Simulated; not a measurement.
# Y2Si4, ωPBEh: a self-consistent calculation at fixed positions

Program: an electronic-structure code (development build), plane waves with its own PAW datasets. The cell is a known structure type with other elements put in, at an estimated volume. It was generated, and needn't be a real material.

## Input

Lengths are in Å, energies in eV and positions fractional. Keys for the starting density, mixing and convergence are left out.

```yaml
crystal:
  lattice:
    - [2.253908, 3.903881, 0.0]
    - [-2.253908, 3.903881, 0.0]
    - [0.0, 0.0, 7.285983]
  atoms:
    - { symbol: "Y", position: [0.0, 0.0, 0.25] }
    - { symbol: "Y", position: [0.0, 0.0, 0.75] }
    - { symbol: Si, position: [0.3333, 0.3334, 0.04106] }
    - { symbol: Si, position: [0.6666, 0.6667, 0.54106] }
    - { symbol: Si, position: [0.3333, 0.3334, 0.45894] }
    - { symbol: Si, position: [0.6667, 0.6667, 0.95894] }
kpoints:
  mp_grid: { grid: [3, 3, 2], shift: [0, 0, 0] }
magnetization:
  spin_polarized: false
scf:
  occupations: { method: fermi_dirac }
hamiltonian:
  pseudopotentials: { kind: paw }
  xc: wpbeh
basis:
  ecutwfc: 420
```

## Result

The hybrid ran on the mesh above. Its free energy and density were then corrected to a 5×5×3 mesh, by adding the change that a PBE run showed between the two meshes.

- Free energy: -10248.5860 eV per cell, -1708.0977 eV per atom (its zero depends on the PAW datasets)
- Valence electrons: 38
- k-points at the start of the run: 8
- Spin: not polarised

Electrons near each atom are the smooth valence density's integral over a sphere (radii in Å: Y 1.40, Si 1.40). The spheres may overlap, only waves up to 11 Å⁻¹ are summed, and the values aren't ionic charges.

| Atom | Electrons |
|---|---|
| Y 1 | 8.84 |
| Y 2 | 8.84 |
| Si 3 | 3.17 |
| Si 4 | 3.17 |
| Si 5 | 3.17 |
| Si 6 | 3.17 |

Long-wave Fourier components of the smooth valence density, as its integral over the cell times exp(-iG·r), in electrons:

| h k l | d, Å | Re | Im |
|---|---|---|---|
| 0 1 0 | 3.904 | 9.74 | 0.00 |
| 1 0 0 | 3.904 | 9.73 | 0.00 |
| 1 1 0 | 3.904 | 9.73 | 0.00 |
| 0 0 2 | 3.643 | -6.93 | 0.00 |
| 0 1 1 | 3.441 | -1.29 | 0.00 |
| 0 1 -1 | 3.441 | 1.29 | 0.00 |
| 1 0 1 | 3.441 | -1.28 | 0.00 |
| 1 0 -1 | 3.441 | 1.29 | 0.00 |
| 1 1 1 | 3.441 | 1.28 | 0.00 |
| 1 1 -1 | 3.441 | -1.29 | 0.00 |
| 0 1 2 | 2.663 | -10.0 | 0.00 |
| 0 1 -2 | 2.663 | -10.0 | 0.00 |
| 1 0 2 | 2.663 | -10.0 | 0.00 |
| 1 0 -2 | 2.663 | -10.0 | 0.00 |

This state isn't known to be the ground state.
